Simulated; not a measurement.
# O6Ba2CoIr, PBE +U: a self-consistent calculation at fixed positions

Program: an electronic-structure code (development build), plane waves with its own PAW datasets. The cell is a known structure type with other elements put in, at an estimated volume. It was generated, and needn't be a real material.

## Input

Lengths are in Å, energies in eV and positions fractional. Keys for the starting density, mixing and convergence are left out.

```yaml
crystal:
  lattice:
    - [0.0, 3.991499, 3.991499]
    - [3.991499, 0.0, 3.991499]
    - [3.991499, 3.991499, 0.0]
  atoms:
    - { symbol: O, position: [0.7343, 0.2657, 0.2657] }
    - { symbol: O, position: [0.2657, 0.7343, 0.2657] }
    - { symbol: O, position: [0.2657, 0.7343, 0.7343] }
    - { symbol: O, position: [0.7343, 0.2657, 0.7343] }
    - { symbol: O, position: [0.2657, 0.2657, 0.7343] }
    - { symbol: O, position: [0.7343, 0.7343, 0.2657] }
    - { symbol: Ba, position: [0.25, 0.25, 0.25] }
    - { symbol: Ba, position: [0.75, 0.75, 0.75] }
    - { symbol: Co, position: [0.0, 0.0, 0.0] }
    - { symbol: Ir, position: [0.5, 0.5, 0.5] }
kpoints:
  mp_grid: { grid: [4, 4, 4], shift: [0.0, 0.0, 0.0] }
magnetization:
  spin_polarized: false
scf:
  occupations: { method: fermi_dirac, width: 0.0178 }
  lower_state_search: "off"
hamiltonian:
  pseudopotentials: { kind: paw }
  xc: pbe
  hubbard:
    projectors: all-electron-ortho-atomic
    sites: [{ species: Co, l: d, u_eff: 2.87 }]
basis:
  ecutwfc: 420
```

## Result

- Free energy: -32363.0902 eV per cell, -3236.3090 eV per atom (its zero depends on the PAW datasets)
- Energy extrapolated to zero smearing: -32363.0806 eV per cell
- Valence electrons: 90
- k-points at the start of the run: 8
- Spin: not polarised

Electrons near each atom are the smooth valence density's integral over a sphere (radii in Å: O 0.95, Ba 1.40, Co 1.39, Ir 1.40). The spheres may overlap, only waves up to 11 Å⁻¹ are summed, and the values aren't ionic charges.

| Atom | Electrons |
|---|---|
| O 1 | 5.74 |
| O 2 | 5.74 |
| O 3 | 5.74 |
| O 4 | 5.74 |
| O 5 | 5.74 |
| O 6 | 5.74 |
| Ba 7 | 7.43 |
| Ba 8 | 7.43 |
| Co 9 | 16.43 |
| Ir 10 | 17.47 |

Eigenvalues of the Hubbard occupation matrices (for one spin):

- Co 9 3d: 0.39 0.39 0.98 0.98 0.98

Long-wave Fourier components of the smooth valence density, as its integral over the cell times exp(-iG·r), in electrons:

| h k l | d, Å | Re | Im |
|---|---|---|---|
| 0 0 1 | 4.609 | -1.56 | 0.00 |
| 0 1 0 | 4.609 | -1.56 | 0.00 |
| 1 0 0 | 4.609 | -1.56 | 0.00 |
| 1 1 1 | 4.609 | -1.56 | 0.00 |
| 0 1 1 | 3.991 | 26.0 | 0.00 |
| 1 0 1 | 3.991 | 26.0 | 0.00 |
| 1 1 0 | 3.991 | 26.0 | 0.00 |
| 0 1 -1 | 2.822 | 19.0 | 0.00 |
| 1 0 -1 | 2.822 | 19.0 | 0.00 |
| 1 1 2 | 2.822 | 19.0 | 0.00 |
| 1 2 1 | 2.822 | 19.0 | 0.00 |
| 1 -1 0 | 2.822 | 19.0 | 0.00 |
| 2 1 1 | 2.822 | 19.0 | 0.00 |
| 0 1 2 | 2.407 | 4.16 | 0.00 |

This state isn't known to be the ground state.
